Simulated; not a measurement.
# Ag6Bi4Cu2, r2SCAN: a self-consistent calculation at fixed positions

Program: an electronic-structure code (development build), plane waves with its own PAW datasets. The cell is a known structure type with other elements put in, at an estimated volume. It was generated, and needn't be a real material.

## Input

Lengths are in Å, energies in eV and positions fractional. Keys for the starting density, mixing and convergence are left out.

```yaml
crystal:
  lattice:
    - [0.0, 4.255574, 0.0]
    - [8.040881, -2.127787, 0.0]
    - [3.466598, 0.0, -7.815453]
  atoms:
    - { symbol: Ag, position: [0.0568, 0.1136, 0.601] }
    - { symbol: Ag, position: [0.9432, 0.8864, 0.399] }
    - { symbol: Bi, position: [0.5192, 0.0384, 0.7801] }
    - { symbol: Bi, position: [0.4808, 0.9616, 0.2199] }
    - { symbol: Ag, position: [0.5922, 0.1844, 0.3559] }
    - { symbol: Ag, position: [0.4078, 0.8156, 0.6441] }
    - { symbol: Ag, position: [0.6891, 0.3782, 0.5587] }
    - { symbol: Ag, position: [0.3109, 0.6218, 0.4413] }
    - { symbol: Bi, position: [0.1993, 0.3986, 0.3029] }
    - { symbol: Bi, position: [0.8007, 0.6014, 0.6971] }
    - { symbol: Cu, position: [0.1358, 0.2716, 0.9531] }
    - { symbol: Cu, position: [0.8642, 0.7284, 0.0469] }
kpoints:
  mp_grid: { grid: [5, 3, 3], shift: [0.0, 0.5, 0.0] }
magnetization:
  spin_polarized: false
scf:
  occupations: { method: cold, width: 0.068 }
  lower_state_search: "off"
hamiltonian:
  pseudopotentials: { kind: paw }
  xc: r2scan
basis:
  ecutwfc: 500
```

## Result

- Free energy: -108519.9661 eV per cell, -9043.3305 eV per atom (its zero depends on the PAW datasets)
- Energy extrapolated to zero smearing: -108519.9660 eV per cell
- Valence electrons: 212
- k-points at the start of the run: 23
- Spin: not polarised

Electrons near each atom are the smooth valence density's integral over a sphere (radii in Å: Ag 1.40, Bi 1.40, Cu 1.40). The spheres may overlap, only waves up to 11 Å⁻¹ are summed, and the values aren't ionic charges.

| Atom | Electrons |
|---|---|
| Ag 1 | 18.43 |
| Ag 2 | 18.43 |
| Bi 3 | 13.11 |
| Bi 4 | 13.11 |
| Ag 5 | 18.41 |
| Ag 6 | 18.41 |
| Ag 7 | 18.40 |
| Ag 8 | 18.40 |
| Bi 9 | 13.07 |
| Bi 10 | 13.07 |
| Cu 11 | 17.91 |
| Cu 12 | 17.91 |

Long-wave Fourier components of the smooth valence density, as its integral over the cell times exp(-iG·r), in electrons:

| h k l | d, Å | Re | Im |
|---|---|---|---|
| 0 0 1 | 7.816 | -52.5 | 0.00 |
| 0 1 0 | 7.350 | 14.8 | 0.00 |
| 0 1 1 | 6.940 | -0.54 | 0.00 |
| 0 1 -1 | 4.518 | -0.10 | 0.00 |
| 0 1 2 | 4.235 | -0.24 | 0.00 |
| 1 0 0 | 4.088 | -0.85 | 0.00 |
| 1 -1 0 | 4.088 | -0.84 | 0.00 |
| 0 2 1 | 4.010 | -5.73 | 0.00 |
| 0 0 2 | 3.908 | 15.9 | 0.00 |
| 1 0 1 | 3.803 | 13.4 | 0.00 |
| 1 -1 -1 | 3.803 | 13.4 | 0.00 |
| 0 2 0 | 3.675 | -22.1 | 0.00 |
| 0 2 2 | 3.470 | -37.3 | 0.00 |
| 1 0 -1 | 3.465 | 20.5 | 0.00 |

This state isn't known to be the ground state.
